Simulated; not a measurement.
# Sb4Ag2Gd2, a composed functional: a self-consistent calculation at fixed positions

Program: an electronic-structure code (development build), plane waves with its own PAW datasets. The cell is a known structure type with other elements put in, at an estimated volume. It was generated, and needn't be a real material.

## Input

Lengths are in Å, energies in eV and positions fractional. Keys for the starting density, mixing and convergence are left out.

```yaml
crystal:
  lattice:
    - [4.292504, 0.0, 0.0]
    - [0.0, 4.292504, 0.0]
    - [0.0, 0.0, 10.546099]
  atoms:
    - { symbol: Sb, position: [0.75, 0.25, 0.0] }
    - { symbol: Sb, position: [0.25, 0.75, 0.0] }
    - { symbol: Ag, position: [0.75, 0.25, 0.5] }
    - { symbol: Ag, position: [0.25, 0.75, 0.5] }
    - { symbol: Sb, position: [0.25, 0.25, 0.67363] }
    - { symbol: Sb, position: [0.75, 0.75, 0.32637] }
    - { symbol: Gd, position: [0.25, 0.25, 0.23788] }
    - { symbol: Gd, position: [0.75, 0.75, 0.76212] }
kpoints:
  mp_grid: { grid: [4, 4, 2], shift: [0.0, 0.0, 0.0] }
magnetization:
  spin_polarized: false
scf:
  occupations: { method: cold, width: 0.0922 }
  lower_state_search: "off"
hamiltonian:
  pseudopotentials: { kind: paw }
  xc: { exchange: b88, correlation: lda }
basis:
  ecutwfc: 420
```

## Result

- Free energy: -60437.6526 eV per cell, -7554.7066 eV per atom (its zero depends on the PAW datasets)
- Energy extrapolated to zero smearing: -60437.6327 eV per cell
- Valence electrons: 134
- k-points at the start of the run: 12
- Spin: not polarised

Electrons near each atom are the smooth valence density's integral over a sphere (radii in Å: Sb 1.40, Ag 1.40, Gd 1.40). The spheres may overlap, only waves up to 11 Å⁻¹ are summed, and the values aren't ionic charges.

| Atom | Electrons |
|---|---|
| Sb 1 | 13.20 |
| Sb 2 | 13.20 |
| Ag 3 | 18.18 |
| Ag 4 | 18.18 |
| Sb 5 | 13.31 |
| Sb 6 | 13.31 |
| Gd 7 | 15.88 |
| Gd 8 | 15.88 |

Long-wave Fourier components of the smooth valence density, as the integral over the cell of the density times exp(-iG·r), in electrons:

| h k l | d, Å | Re | Im |
|---|---|---|---|
| 0 0 1 | 10.546 | -18.7 | 0.00 |
| 0 0 2 | 5.273 | 14.4 | 0.00 |
| 0 1 1 | 3.976 | -6.28 | 0.00 |
| 0 1 -1 | 3.976 | 6.28 | 0.00 |
| 1 0 1 | 3.976 | -6.28 | 0.00 |
| 1 0 -1 | 3.976 | 6.28 | 0.00 |
| 0 0 3 | 3.515 | 6.51 | 0.00 |
| 0 1 2 | 3.329 | -19.4 | 0.00 |
| 0 1 -2 | 3.329 | 19.4 | 0.00 |
| 1 0 2 | 3.329 | -19.4 | 0.00 |
| 1 0 -2 | 3.329 | 19.4 | 0.00 |
| 1 1 0 | 3.035 | 4.38 | 0.00 |
| 1 -1 0 | 3.035 | -4.38 | 0.00 |
| 1 1 1 | 2.917 | -0.90 | 0.00 |

A later search on this cell and these settings reached a state 49 meV per atom lower, so the state above isn't the ground state. Spin polarisation was switched off, and a magnetic state may lie much lower.
